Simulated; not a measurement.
# Sr2FGe2Cl2, a composed functional: a self-consistent calculation at fixed positions

Program: an electronic-structure code (development build), plane waves with its own PAW datasets. The cell is a known structure type with other elements put in, at an estimated volume. It was generated, and needn't be a real material.

## Input

Lengths are in Å, energies in eV and positions fractional. Keys for the starting density, mixing and convergence are left out.

```yaml
crystal:
  lattice:
    - [0.0, 4.101285, 0.0]
    - [4.101285, 0.0, 0.0]
    - [2.050643, 2.050643, -8.057091]
  atoms:
    - { symbol: Sr, position: [0.3922, 0.3922, 0.2156] }
    - { symbol: Sr, position: [0.6078, 0.6078, 0.7844] }
    - { symbol: F, position: [0.0, 0.0, 0.0] }
    - { symbol: Ge, position: [0.5, 0.0, 0.0] }
    - { symbol: Ge, position: [0.0, 0.5, 0.0] }
    - { symbol: Cl, position: [0.1832, 0.1832, 0.6336] }
    - { symbol: Cl, position: [0.8168, 0.8168, 0.3664] }
kpoints:
  mp_grid: { grid: [5, 5, 3], shift: [0.0, 0.0, 0.5] }
magnetization:
  spin_polarized: false
scf:
  occupations: { method: fermi_dirac }
  lower_state_search: "off"
hamiltonian:
  pseudopotentials: { kind: paw }
  xc: { exchange: { rpw86: 0.75, slater: 0.25 }, correlation: pbesol }
basis:
  ecutwfc: 420
```

## Result

- Free energy: -18650.4972 eV per cell, -2664.3567 eV per atom (its zero depends on the PAW datasets)
- Energy extrapolated to zero smearing: -18650.4283 eV per cell
- Valence electrons: 69
- k-points at the start of the run: 24
- Spin: not polarised

Electrons near each atom are the smooth valence density's integral over a sphere (radii in Å: Sr 1.40, F 0.96, Ge 1.40, Cl 1.28). The spheres may overlap, only waves up to 11 Å⁻¹ are summed, and the values aren't ionic charges.

| Atom | Electrons |
|---|---|
| Sr 1 | 8.40 |
| Sr 2 | 8.40 |
| F 3 | 6.81 |
| Ge 4 | 13.34 |
| Ge 5 | 13.34 |
| Cl 6 | 6.19 |
| Cl 7 | 6.19 |

Long-wave Fourier components of the smooth valence density, as its integral over the cell times exp(-iG·r), in electrons:

| h k l | d, Å | Re | Im |
|---|---|---|---|
| 0 0 1 | 8.057 | 28.2 | 0.00 |
| 0 0 2 | 4.029 | 16.0 | 0.00 |
| 0 1 0 | 3.975 | 0.11 | 0.00 |
| 0 1 1 | 3.975 | 0.11 | 0.00 |
| 1 0 0 | 3.975 | 0.11 | 0.00 |
| 1 0 1 | 3.975 | 0.11 | 0.00 |
| 0 1 2 | 3.260 | 2.38 | 0.00 |
| 0 1 -1 | 3.260 | 2.38 | 0.00 |
| 1 0 2 | 3.260 | 2.38 | 0.00 |
| 1 0 -1 | 3.260 | 2.38 | 0.00 |
| 1 1 1 | 2.900 | 1.87 | 0.00 |
| 1 -1 0 | 2.900 | 1.87 | 0.00 |
| 1 1 0 | 2.729 | -15.5 | 0.00 |
| 1 1 2 | 2.729 | -15.5 | 0.00 |

This state isn't known to be the ground state.
